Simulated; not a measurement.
# Ga2Sb4Se8Cl2, a composed functional: a self-consistent calculation at fixed positions

Program: an electronic-structure code (development build), plane waves with its own PAW datasets. The cell is a known structure type with other elements put in, then strained and with its atoms displaced. It was generated, and needn't be a real material.

## Input

Lengths are in Å, energies in eV and positions fractional. Keys for the starting density, mixing and convergence are left out.

```yaml
crystal:
  lattice:
    - [0.116652, 3.968637, -0.035949]
    - [10.059896, -1.683347, 0.107781]
    - [-4.707919, 1.940125, -10.35533]
  atoms:
    - { symbol: Ga, position: [0.156913, 0.884687, 0.564349] }
    - { symbol: Ga, position: [0.833207, 0.11586, 0.43964] }
    - { symbol: Sb, position: [0.451384, 0.669997, 0.777893] }
    - { symbol: Sb, position: [0.554138, 0.315734, 0.221971] }
    - { symbol: Sb, position: [0.796569, 0.692193, 0.095702] }
    - { symbol: Sb, position: [0.194514, 0.306631, 0.905756] }
    - { symbol: Se, position: [0.204894, 0.500787, 0.137009] }
    - { symbol: Se, position: [0.807883, 0.508489, 0.873523] }
    - { symbol: Se, position: [0.424311, 0.824546, 0.013687] }
    - { symbol: Se, position: [0.598465, 0.175812, 0.981783] }
    - { symbol: Se, position: [0.035427, 0.862677, 0.784068] }
    - { symbol: Se, position: [0.964703, 0.150248, 0.230459] }
    - { symbol: Cl, position: [0.59968, 0.675075, 0.465028] }
    - { symbol: Cl, position: [0.389857, 0.331997, 0.536279] }
    - { symbol: Se, position: [0.293836, 0.926084, 0.353154] }
    - { symbol: Se, position: [0.70267, 0.072298, 0.652086] }
kpoints:
  mp_grid: { grid: [5, 2, 2], shift: [0.5, 0.0, 0.0] }
magnetization:
  spin_polarized: false
scf:
  occupations: { method: methfessel_paxton, width: 0.0179 }
  lower_state_search: "off"
hamiltonian:
  pseudopotentials: { kind: paw }
  xc: { exchange: r2scan, correlation: pbesol }
basis:
  ecutwfc: 500
```

## Result

- Free energy: -79676.6555 eV per cell, -4979.7910 eV per atom (its zero depends on the PAW datasets)
- Energy extrapolated to zero smearing: -79676.6555 eV per cell
- Valence electrons: 228
- k-points at the start of the run: 12
- Spin: not polarised

Electrons near each atom are the smooth valence density's integral over a sphere (radii in Å: Ga 1.40, Sb 1.40, Se 1.40, Cl 1.28). The spheres may overlap, only waves up to 11 Å⁻¹ are summed, and the values aren't ionic charges.

| Atom | Electrons |
|---|---|
| Ga 1 | 11.71 |
| Ga 2 | 11.70 |
| Sb 3 | 12.95 |
| Sb 4 | 13.03 |
| Sb 5 | 13.00 |
| Sb 6 | 12.94 |
| Se 7 | 15.12 |
| Se 8 | 15.20 |
| Se 9 | 15.16 |
| Se 10 | 15.16 |
| Se 11 | 15.01 |
| Se 12 | 15.13 |
| Cl 13 | 6.17 |
| Cl 14 | 6.18 |
| Se 15 | 15.04 |
| Se 16 | 15.04 |

Long-wave Fourier components of the smooth valence density, as its integral over the cell times exp(-iG·r), in electrons:

| h k l | d, Å | Re | Im |
|---|---|---|---|
| 0 0 1 | 10.293 | 30.7 | 0.05 |
| 0 1 0 | 9.138 | 19.6 | -0.19 |
| 0 1 -1 | 9.004 | -17.0 | -0.08 |
| 0 1 1 | 5.727 | -60.0 | 2.21 |
| 0 1 -2 | 5.628 | -0.32 | 0.10 |
| 0 0 2 | 5.147 | 2.57 | 2.96 |
| 0 2 -1 | 5.052 | -16.2 | -3.93 |
| 0 2 0 | 4.569 | -13.3 | -1.90 |
| 0 2 -2 | 4.502 | -1.20 | 2.12 |
| 1 0 0 | 3.906 | -6.22 | 1.75 |
| 0 1 2 | 3.838 | 9.08 | 3.20 |
| 1 -1 1 | 3.835 | 1.46 | 1.62 |
| 1 0 1 | 3.803 | -15.2 | 2.31 |
| 0 1 -3 | 3.788 | -6.49 | -0.71 |

This state isn't known to be the ground state.
